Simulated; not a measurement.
# Br2O2Sc2, a composed functional: a self-consistent calculation at fixed positions

Program: an electronic-structure code (development build), plane waves with its own PAW datasets. The cell is disordered. It was generated, and needn't be a real material.

## Input

Lengths are in Å, energies in eV and positions fractional. Keys for the starting density, mixing and convergence are left out.

```yaml
crystal:
  lattice:
    - [5.932681, -0.013865, 0.290877]
    - [-0.408859, 5.313894, -0.029884]
    - [-0.914623, 0.376598, 4.241814]
  atoms:
    - { symbol: Br, position: [0.686404, 0.127979, 0.440133] }
    - { symbol: Br, position: [0.48606, 0.888483, 0.920742] }
    - { symbol: O, position: [0.493519, 0.471429, 0.160295] }
    - { symbol: O, position: [0.415747, 0.559928, 0.571528] }
    - { symbol: Sc, position: [0.947786, 0.650277, 0.461002] }
    - { symbol: Sc, position: [0.090554, 0.190498, 0.038862] }
kpoints:
  mp_grid: { grid: [3, 4, 4], shift: [0.5, 0.0, 0.5] }
magnetization:
  spin_polarized: false
scf:
  occupations: { method: fermi_dirac }
  lower_state_search: "off"
hamiltonian:
  pseudopotentials: { kind: paw }
  xc: { exchange: { rpbe: 0.35, pbe: 0.65 }, correlation: pbe }
basis:
  ecutwfc: 420
```

## Result

- Free energy: -10974.9717 eV per cell, -1829.1619 eV per atom (its zero depends on the PAW datasets)
- Energy extrapolated to zero smearing: -10974.8555 eV per cell
- Valence electrons: 48
- k-points at the start of the run: 24
- Spin: not polarised

Electrons near each atom are the smooth valence density's integral over a sphere (radii in Å: Br 1.40, O 0.95, Sc 1.40). The spheres may overlap, only waves up to 11 Å⁻¹ are summed, and the values aren't ionic charges.

| Atom | Electrons |
|---|---|
| Br 1 | 6.04 |
| Br 2 | 6.00 |
| O 3 | 5.33 |
| O 4 | 5.28 |
| Sc 5 | 9.18 |
| Sc 6 | 9.19 |

Long-wave Fourier components of the smooth valence density, as the integral over the cell of the density times exp(-iG·r), in electrons:

| h k l | d, Å | Re | Im |
|---|---|---|---|
| 1 0 0 | 5.849 | -1.87 | -0.45 |
| 0 1 0 | 5.293 | -4.87 | -0.37 |
| 0 0 1 | 4.282 | -2.04 | -5.40 |
| 1 -1 0 | 4.058 | 4.61 | 4.47 |
| 1 1 0 | 3.804 | 1.18 | -0.21 |
| 1 0 -1 | 3.744 | -3.53 | -5.41 |
| 0 1 1 | 3.478 | 4.37 | -6.64 |
| 1 -1 -1 | 3.239 | 10.5 | 10.3 |
| 1 0 1 | 3.224 | 0.55 | -8.39 |
| 0 1 -1 | 3.198 | 10.8 | -11.7 |
| 2 0 0 | 2.924 | 14.6 | 0.98 |
| 1 1 -1 | 2.902 | -2.25 | -11.5 |
| 1 1 1 | 2.789 | 1.04 | -14.0 |
| 1 -1 1 | 2.719 | 3.77 | 2.48 |

This state isn't known to be the ground state.
